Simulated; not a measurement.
# P6Zn6Pr2, PBE: a self-consistent calculation at fixed positions

Program: an electronic-structure code (development build), plane waves with its own PAW datasets. The cell is strained, with displaced atoms. It was generated, and needn't be a real material.

## Input

Lengths are in Å, energies in eV and positions fractional. Keys for the starting density, mixing and convergence are left out.

```yaml
crystal:
  lattice:
    - [2.066429, 3.580202, -0.000913]
    - [-2.068672, 3.581496, -0.001097]
    - [0.000907, -0.00573, 20.439782]
  atoms:
    - { symbol: P, position: [0.345515, 0.312187, 0.579322] }
    - { symbol: P, position: [0.622811, 0.690086, 0.08481] }
    - { symbol: P, position: [0.439415, 0.277943, 0.90725] }
    - { symbol: P, position: [0.689185, 0.618746, 0.425792] }
    - { symbol: Zn, position: [0.328101, 0.361128, 0.125019] }
    - { symbol: Zn, position: [0.70232, 0.66324, 0.629076] }
    - { symbol: Zn, position: [0.388658, 0.332444, 0.378122] }
    - { symbol: Zn, position: [0.721581, 0.597057, 0.871065] }
    - { symbol: Zn, position: [0.297016, 0.32512, 0.747067] }
    - { symbol: Zn, position: [0.614517, 0.724727, 0.250715] }
    - { symbol: P, position: [0.382035, 0.304982, 0.25721] }
    - { symbol: P, position: [0.674193, 0.751616, 0.74358] }
    - { symbol: Pr, position: [0.980262, 0.026373, 0.98196] }
    - { symbol: Pr, position: [0.991104, 0.929422, 0.520278] }
kpoints:
  mp_grid: { grid: [5, 5, 1], shift: [0.0, 0.0, 0.0] }
magnetization:
  spin_polarized: false
scf:
  occupations: { method: fermi_dirac }
  lower_state_search: "off"
hamiltonian:
  pseudopotentials: { kind: paw }
  xc: pbe
basis:
  ecutwfc: 420
```

## Result

- Free energy: -38321.6353 eV per cell, -2737.2597 eV per atom (its zero depends on the PAW datasets)
- Energy extrapolated to zero smearing: -38321.2049 eV per cell
- Valence electrons: 128
- k-points at the start of the run: 13
- Spin: not polarised

Electrons near each atom are the smooth valence density's integral over a sphere (radii in Å: P 1.39, Zn 1.40, Pr 1.40). The spheres may overlap, only waves up to 11 Å⁻¹ are summed, and the values aren't ionic charges.

| Atom | Electrons |
|---|---|
| P 1 | 4.76 |
| P 2 | 4.44 |
| P 3 | 4.75 |
| P 4 | 4.45 |
| Zn 5 | 11.12 |
| Zn 6 | 11.29 |
| Zn 7 | 11.17 |
| Zn 8 | 11.28 |
| Zn 9 | 11.45 |
| Zn 10 | 11.37 |
| P 11 | 4.68 |
| P 12 | 4.77 |
| Pr 13 | 10.49 |
| Pr 14 | 10.55 |

Long-wave Fourier components of the smooth valence density, as its integral over the cell times exp(-iG·r), in electrons:

| h k l | d, Å | Re | Im |
|---|---|---|---|
| 0 0 1 | 20.440 | -1.21 | 3.96 |
| 0 0 2 | 10.220 | -0.56 | -0.57 |
| 0 0 3 | 6.813 | -0.37 | 5.88 |
| 0 0 4 | 5.110 | -3.74 | 0.62 |
| 0 0 5 | 4.088 | -2.65 | 5.76 |
| 0 1 0 | 3.582 | -20.1 | 0.25 |
| 1 1 0 | 3.581 | -20.2 | 5.09 |
| 1 0 0 | 3.580 | -20.9 | 4.08 |
| 0 1 -1 | 3.529 | 2.75 | -3.25 |
| 0 1 1 | 3.528 | -4.25 | -5.80 |
| 1 1 -1 | 3.527 | -5.31 | 0.11 |
| 1 1 1 | 3.527 | 9.74 | -9.91 |
| 1 0 -1 | 3.526 | 9.97 | -10.8 |
| 1 0 1 | 3.526 | -7.03 | 10.4 |

This state isn't known to be the ground state.
